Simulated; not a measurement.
# C2Pb4, r2SCAN: a self-consistent calculation at fixed positions

Program: an electronic-structure code (development build), plane waves with its own PAW datasets. The cell is a known structure type with other elements put in, at an estimated volume. It was generated, and needn't be a real material.

## Input

Lengths are in Å, energies in eV and positions fractional. Keys for the starting density, mixing and convergence are left out.

```yaml
crystal:
  lattice:
    - [0.0, 5.628406, 0.0]
    - [6.94137, -2.814203, 0.0]
    - [3.00548, 0.0, -6.416006]
  atoms:
    - { symbol: C, position: [0.818, 0.636, 0.631] }
    - { symbol: C, position: [0.182, 0.364, 0.369] }
    - { symbol: Pb, position: [0.145, 0.29, 0.895] }
    - { symbol: Pb, position: [0.855, 0.71, 0.105] }
    - { symbol: Pb, position: [0.524, 0.048, 0.743] }
    - { symbol: Pb, position: [0.476, 0.952, 0.257] }
kpoints:
  mp_grid: { grid: [4, 3, 3], shift: [0.5, 0.5, 0.0] }
magnetization:
  spin_polarized: false
scf:
  occupations: { method: fermi_dirac, width: 0.0167 }
  lower_state_search: "off"
hamiltonian:
  pseudopotentials: { kind: paw }
  xc: r2scan
basis:
  ecutwfc: 500
```

## Result

- Free energy: -48170.3060 eV per cell, -8028.3843 eV per atom (its zero depends on the PAW datasets)
- Energy extrapolated to zero smearing: -48170.3008 eV per cell
- Valence electrons: 64
- k-points at the start of the run: 18
- Spin: not polarised

Electrons near each atom are the smooth valence density's integral over a sphere (radii in Å: C 1.06, Pb 1.40). The spheres may overlap, only waves up to 11 Å⁻¹ are summed, and the values aren't ionic charges.

| Atom | Electrons |
|---|---|
| C 1 | 2.90 |
| C 2 | 2.90 |
| Pb 3 | 11.78 |
| Pb 4 | 11.78 |
| Pb 5 | 11.80 |
| Pb 6 | 11.80 |

Long-wave Fourier components of the smooth valence density, as its integral over the cell times exp(-iG·r), in electrons:

| h k l | d, Å | Re | Im |
|---|---|---|---|
| 0 0 1 | 6.416 | 12.8 | 0.00 |
| 0 1 0 | 6.286 | 12.0 | 0.00 |
| 0 1 1 | 5.917 | 14.3 | 0.00 |
| 1 0 0 | 5.137 | -5.40 | 0.00 |
| 1 -1 0 | 5.137 | -5.40 | 0.00 |
| 1 0 1 | 4.399 | 11.4 | 0.00 |
| 1 -1 -1 | 4.399 | 11.4 | 0.00 |
| 0 1 -1 | 3.763 | -15.0 | 0.00 |
| 1 0 -1 | 3.709 | 5.53 | 0.00 |
| 1 -1 1 | 3.709 | 5.53 | 0.00 |
| 0 1 2 | 3.527 | 2.49 | 0.00 |
| 1 1 1 | 3.508 | -10.7 | 0.00 |
| 1 -2 -1 | 3.508 | -10.7 | 0.00 |
| 0 2 1 | 3.462 | -3.58 | 0.00 |

This state isn't known to be the ground state.
